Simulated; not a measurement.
# ICsIn2, PBE: a self-consistent calculation at fixed positions

Program: an electronic-structure code (development build), plane waves with its own PAW datasets. The cell is a known structure type with other elements put in, at an estimated volume. It was generated, and needn't be a real material.

## Input

Lengths are in Å, energies in eV and positions fractional. Keys for the starting density, mixing and convergence are left out.

```yaml
crystal:
  lattice:
    - [5.402464, 0.0, 0.0]
    - [1.788266, 5.097915, 0.0]
    - [1.788266, 1.267796, 4.937757]
  atoms:
    - { symbol: I, position: [0.5, 0.5, 0.5] }
    - { symbol: Cs, position: [0.0, 0.0, 0.0] }
    - { symbol: In, position: [0.2913, 0.2913, 0.2913] }
    - { symbol: In, position: [0.7087, 0.7087, 0.7087] }
kpoints:
  mp_grid: { grid: [4, 4, 4], shift: [0.5, 0.5, 0.5] }
magnetization:
  spin_polarized: false
scf:
  occupations: { method: fermi_dirac }
  lower_state_search: "off"
hamiltonian:
  pseudopotentials: { kind: paw }
  xc: pbe
basis:
  ecutwfc: 420
```

## Result

- Free energy: -24377.8066 eV per cell, -6094.4517 eV per atom (its zero depends on the PAW datasets)
- Energy extrapolated to zero smearing: -24377.7865 eV per cell
- Valence electrons: 52
- k-points at the start of the run: 10
- Spin: not polarised

Electrons near each atom are the smooth valence density's integral over a sphere (radii in Å: I 1.40, Cs 1.40, In 1.40). The spheres may overlap, only waves up to 11 Å⁻¹ are summed, and the values aren't ionic charges.

| Atom | Electrons |
|---|---|
| I 1 | 15.30 |
| Cs 2 | 6.72 |
| In 3 | 11.55 |
| In 4 | 11.55 |

Long-wave Fourier components of the smooth valence density, as its integral over the cell times exp(-iG·r), in electrons:

| h k l | d, Å | Re | Im |
|---|---|---|---|
| 0 1 0 | 4.938 | -13.3 | 0.00 |
| 1 0 0 | 4.938 | -13.3 | 0.00 |
| 0 0 1 | 4.938 | -13.3 | 0.00 |
| 0 1 1 | 4.028 | 0.83 | 0.00 |
| 1 0 1 | 4.028 | 0.83 | 0.00 |
| 1 1 0 | 4.028 | 0.83 | 0.00 |
| 1 1 1 | 4.021 | 5.29 | 0.00 |
| 0 1 -1 | 3.124 | 29.3 | 0.00 |
| 1 0 -1 | 3.124 | 29.3 | 0.00 |
| 1 -1 0 | 3.124 | 29.3 | 0.00 |
| 1 1 -1 | 2.640 | -10.1 | 0.00 |
| 1 -1 1 | 2.640 | -10.1 | 0.00 |
| 1 -1 -1 | 2.640 | -10.1 | 0.00 |
| 1 1 2 | 2.634 | 18.0 | 0.00 |

This state isn't known to be the ground state.
